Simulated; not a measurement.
# Tl3Se3As, a composed functional: a self-consistent calculation at fixed positions

Program: an electronic-structure code (development build), plane waves with its own PAW datasets. The cell matches entry 1527527 of the Crystallography Open Database, at 0.991 times its volume per atom.

## Input

Lengths are in Å, energies in eV and positions fractional. Keys for the starting density, mixing and convergence are left out.

```yaml
crystal:
  lattice:
    - [4.919758, 2.84042, 2.357366]
    - [-4.919758, 2.84042, 2.357366]
    - [0.0, -5.68085, 2.357366]
  atoms:
    - { symbol: Tl, position: [0.2052, 0.2052, 0.5896] }
    - { symbol: Tl, position: [0.5896, 0.2052, 0.2052] }
    - { symbol: Tl, position: [0.2052, 0.5896, 0.2052] }
    - { symbol: Se, position: [0.6532, 0.6532, 0.0376] }
    - { symbol: Se, position: [0.0376, 0.6532, 0.6532] }
    - { symbol: Se, position: [0.6532, 0.0376, 0.6532] }
    - { symbol: As, position: [0.745, 0.745, 0.745] }
kpoints:
  mp_grid: { grid: [4, 4, 4], shift: [0.0, 0.0, 0.0] }
magnetization:
  spin_polarized: false
scf:
  occupations: { method: fermi_dirac }
  lower_state_search: "off"
hamiltonian:
  pseudopotentials: { kind: paw }
  xc: { exchange: r2scan, correlation: pbe }
basis:
  ecutwfc: 500
```

## Result

- Free energy: -55667.7420 eV per cell, -7952.5346 eV per atom (its zero depends on the PAW datasets)
- Energy extrapolated to zero smearing: -55667.7255 eV per cell
- Valence electrons: 102
- k-points at the start of the run: 13
- Spin: not polarised

Electrons near each atom are the smooth valence density's integral over a sphere (radii in Å: Tl 1.40, Se 1.40, As 1.40). The spheres may overlap, only waves up to 11 Å⁻¹ are summed, and the values aren't ionic charges.

| Atom | Electrons |
|---|---|
| Tl 1 | 11.15 |
| Tl 2 | 11.15 |
| Tl 3 | 11.15 |
| Se 4 | 15.16 |
| Se 5 | 15.16 |
| Se 6 | 15.16 |
| As 7 | 14.59 |

Long-wave Fourier components of the smooth valence density, as its integral over the cell times exp(-iG·r), in electrons:

| h k l | d, Å | Re | Im |
|---|---|---|---|
| 0 0 1 | 5.442 | -5.85 | 18.3 |
| 0 1 0 | 5.442 | -5.85 | 18.3 |
| 1 0 0 | 5.442 | -5.85 | 18.3 |
| 0 1 -1 | 4.920 | 0.84 | 0.00 |
| 1 0 -1 | 4.920 | 0.84 | 0.00 |
| 1 -1 0 | 4.920 | 0.84 | 0.00 |
| 1 1 -1 | 3.650 | 11.3 | 9.57 |
| 1 -1 1 | 3.650 | 11.3 | 9.57 |
| 1 -1 -1 | 3.650 | 11.3 | -9.57 |
| 1 0 1 | 3.266 | -24.9 | 20.3 |
| 1 1 0 | 3.266 | -24.9 | 20.3 |
| 0 1 1 | 3.266 | -24.9 | 20.3 |
| 0 1 -2 | 2.931 | -5.82 | -3.55 |
| 0 2 -1 | 2.931 | -5.82 | 3.55 |

This state isn't known to be the ground state.
